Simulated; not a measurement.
# PrTbMn4, r2SCAN: a self-consistent calculation at fixed positions

Program: an electronic-structure code (development build), plane waves with its own PAW datasets. The cell is a crystal's, with a point defect. It was generated, and needn't be a real material.

## Input

Lengths are in Å, energies in eV and positions fractional. Keys for the starting density, mixing and convergence are left out.

```yaml
crystal:
  lattice:
    - [0.01748, 3.806548, 3.878636]
    - [3.848526, -0.004287, 3.900402]
    - [3.806161, 3.785949, 0.038079]
  atoms:
    - { symbol: Pr, position: [0.980469, 0.014835, 0.978329] }
    - { symbol: Tb, position: [0.238786, 0.217718, 0.266353] }
    - { symbol: Mn, position: [0.636737, 0.641402, 0.628273] }
    - { symbol: Mn, position: [0.173223, 0.610633, 0.594639] }
    - { symbol: Mn, position: [0.596858, 0.650918, 0.111938] }
    - { symbol: Mn, position: [0.655777, 0.094958, 0.588925] }
kpoints:
  mp_grid: { grid: [4, 4, 4], shift: [0.0, 0.0, 0.0] }
magnetization:
  spin_polarized: false
scf:
  occupations: { method: fermi_dirac, width: 0.0523 }
  lower_state_search: standard
hamiltonian:
  pseudopotentials: { kind: paw }
  xc: r2scan
basis:
  ecutwfc: 500
```

## Result

- Free energy: -32509.7279 eV per cell, -5418.2880 eV per atom (its zero depends on the PAW datasets)
- Energy extrapolated to zero smearing: -32509.6454 eV per cell
- Valence electrons: 92
- k-points at the start of the run: 36
- Spin: not polarised

Electrons near each atom are the smooth valence density's integral over a sphere (radii in Å: Pr 1.40, Tb 1.40, Mn 1.40). The spheres may overlap, only waves up to 11 Å⁻¹ are summed, and the values aren't ionic charges.

| Atom | Electrons |
|---|---|
| Pr 1 | 10.49 |
| Tb 2 | 16.87 |
| Mn 3 | 14.45 |
| Mn 4 | 14.41 |
| Mn 5 | 14.44 |
| Mn 6 | 14.46 |

Long-wave Fourier components of the smooth valence density, as its integral over the cell times exp(-iG·r), in electrons:

| h k l | d, Å | Re | Im |
|---|---|---|---|
| 0 1 0 | 4.447 | -3.00 | 5.77 |
| 1 1 1 | 4.440 | -7.39 | -6.14 |
| 1 0 0 | 4.414 | -10.2 | 2.39 |
| 0 0 1 | 4.382 | -13.2 | 1.18 |
| 1 1 0 | 3.870 | -4.98 | -3.56 |
| 0 1 1 | 3.818 | -8.09 | -1.53 |
| 1 0 1 | 3.798 | -8.82 | 1.95 |
| 1 2 1 | 2.740 | 15.9 | 3.27 |
| 2 1 1 | 2.717 | 15.4 | 12.6 |
| 0 1 -1 | 2.705 | 14.8 | 3.03 |
| 1 -1 0 | 2.702 | 15.9 | 10.5 |
| 1 0 -1 | 2.697 | 15.4 | 1.02 |
| 1 1 2 | 2.684 | 14.2 | 8.29 |
| 2 2 1 | 2.338 | 15.8 | -22.2 |

This state isn't known to be the ground state.
